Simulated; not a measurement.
# Sb2Au2Eu2, LDA: a self-consistent calculation at fixed positions

Program: an electronic-structure code (development build), plane waves with its own PAW datasets. The cell is strained, with displaced atoms. It was generated, and needn't be a real material.

## Input

Lengths are in Å, energies in eV and positions fractional. Keys for the starting density, mixing and convergence are left out.

```yaml
crystal:
  lattice:
    - [2.282733, 4.093798, 0.050463]
    - [-2.303951, 4.106048, 0.128439]
    - [-0.141723, 0.18773, 8.424813]
  atoms:
    - { symbol: Sb, position: [0.338371, 0.324174, 0.244972] }
    - { symbol: Sb, position: [0.659988, 0.68517, 0.746844] }
    - { symbol: Au, position: [0.296103, 0.378477, 0.736261] }
    - { symbol: Au, position: [0.613517, 0.686591, 0.261084] }
    - { symbol: Eu, position: [0.027682, 0.987816, 0.012535] }
    - { symbol: Eu, position: [0.993808, 0.978851, 0.504048] }
kpoints:
  mp_grid: { grid: [5, 5, 2], shift: [0.0, 0.5, 0.0] }
magnetization:
  spin_polarized: false
scf:
  occupations: { method: fermi_dirac, width: 0.1402 }
  lower_state_search: "off"
hamiltonian:
  pseudopotentials: { kind: paw }
  xc: lda
basis:
  ecutwfc: 420
```

## Result

- Free energy: -55525.7044 eV per cell, -9254.2841 eV per atom (its zero depends on the PAW datasets)
- Energy extrapolated to zero smearing: -55524.3498 eV per cell
- Valence electrons: 102
- k-points at the start of the run: 26
- Spin: not polarised

Electrons near each atom are the smooth valence density's integral over a sphere (radii in Å: Sb 1.40, Au 1.40, Eu 1.40). The spheres may overlap, only waves up to 11 Å⁻¹ are summed, and the values aren't ionic charges.

| Atom | Electrons |
|---|---|
| Sb 1 | 13.30 |
| Sb 2 | 13.28 |
| Au 3 | 17.96 |
| Au 4 | 17.97 |
| Eu 5 | 14.70 |
| Eu 6 | 14.72 |

Long-wave Fourier components of the smooth valence density, as its integral over the cell times exp(-iG·r), in electrons:

| h k l | d, Å | Re | Im |
|---|---|---|---|
| 0 0 1 | 8.415 | -2.66 | -0.84 |
| 0 0 2 | 4.208 | -26.9 | -4.22 |
| 1 1 0 | 4.097 | 0.77 | 0.30 |
| 0 1 0 | 4.008 | -1.52 | 6.11 |
| 1 0 0 | 3.994 | -2.96 | -6.06 |
| 1 1 1 | 3.749 | -7.05 | -5.83 |
| 0 1 1 | 3.692 | 4.40 | -5.80 |
| 1 1 -1 | 3.621 | 8.61 | 0.29 |
| 1 0 -1 | 3.619 | -3.42 | -7.98 |
| 1 0 1 | 3.597 | 4.97 | 3.35 |
| 0 1 -1 | 3.549 | -2.02 | 3.35 |
| 1 1 2 | 3.002 | 40.9 | 0.18 |
| 0 1 2 | 2.979 | 36.2 | -1.71 |
| 1 0 -2 | 2.908 | 42.6 | 4.29 |

This state isn't known to be the ground state.
